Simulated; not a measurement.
# Se4Ga, r2SCAN: a self-consistent calculation at fixed positions

Program: an electronic-structure code (development build), plane waves with its own PAW datasets. The system is an isolated atom, molecule or cluster in a periodic box.

## Input

Lengths are in Å, energies in eV and positions fractional. Keys for the starting density, mixing and convergence are left out.

```yaml
crystal:
  lattice:
    - [12.025114, 0.0, 0.0]
    - [0.0, 11.358554, 0.0]
    - [0.0, 0.0, 12.175766]
  atoms:
    - { symbol: Se, position: [0.553699712, 0.619136094, 0.34514574] }
    - { symbol: Se, position: [0.489679611, 0.630022124, 0.65485426] }
    - { symbol: Se, position: [0.349469767, 0.399028593, 0.462763569] }
    - { symbol: Se, position: [0.650530233, 0.369977876, 0.535405763] }
    - { symbol: Ga, position: [0.510561347, 0.506935956, 0.495950726] }
kpoints:
  mp_grid: { grid: [1, 1, 1], shift: [0.0, 0.0, 0.0] }
magnetization:
  spin_polarized: true
scf:
  occupations: { method: fermi_dirac, width: 0.0101 }
hamiltonian:
  pseudopotentials: { kind: paw }
  xc: r2scan
basis:
  ecutwfc: 500
```

## Result

- Free energy: -25698.5784 eV per cell, -5139.7157 eV per atom (its zero depends on the PAW datasets)
- Energy extrapolated to zero smearing: -25698.5784 eV per cell
- Valence electrons: 77
- k-points at the start of the run: 1
- Spin: collinear
- Total spin moment of the cell: about 5.0 μB

Electrons near each atom are the smooth valence density's integral over a sphere (radii in Å: Se 1.40, Ga 1.40). The spheres may overlap, only waves up to 11 Å⁻¹ are summed, and the values aren't ionic charges. The spin moments are the program's own, from other spheres that don't overlap.

| Atom | Electrons | Spin moment, μB |
|---|---|---|
| Se 1 | 14.77 | 0.56 |
| Se 2 | 14.69 | 0.68 |
| Se 3 | 14.73 | 0.61 |
| Se 4 | 14.72 | 0.64 |
| Ga 5 | 12.39 | -0.03 |

Long-wave Fourier components of the smooth valence density, as its integral over the cell times exp(-iG·r), in electrons:

| h k l | d, Å | Re | Im |
|---|---|---|---|
| 0 0 1 | 12.176 | -60.4 | -0.52 |
| 1 0 0 | 12.025 | -60.9 | 5.00 |
| 0 1 0 | 11.359 | -57.5 | 1.92 |
| 1 0 1 | 8.556 | 45.3 | -3.33 |
| 1 0 -1 | 8.556 | 46.6 | -2.87 |
| 0 1 1 | 8.306 | 45.7 | 8.35 |
| 0 1 -1 | 8.306 | 46.3 | 5.43 |
| 1 1 0 | 8.257 | 44.9 | -11.8 |
| 1 -1 0 | 8.257 | 47.0 | 7.14 |
| 1 1 1 | 6.834 | -34.2 | 7.90 |
| 1 1 -1 | 6.834 | -37.0 | -4.35 |
| 1 -1 1 | 6.834 | -35.8 | -7.32 |
| 1 -1 -1 | 6.834 | -35.2 | 7.90 |
| 0 0 2 | 6.088 | 26.8 | 0.91 |

This state isn't known to be the ground state.
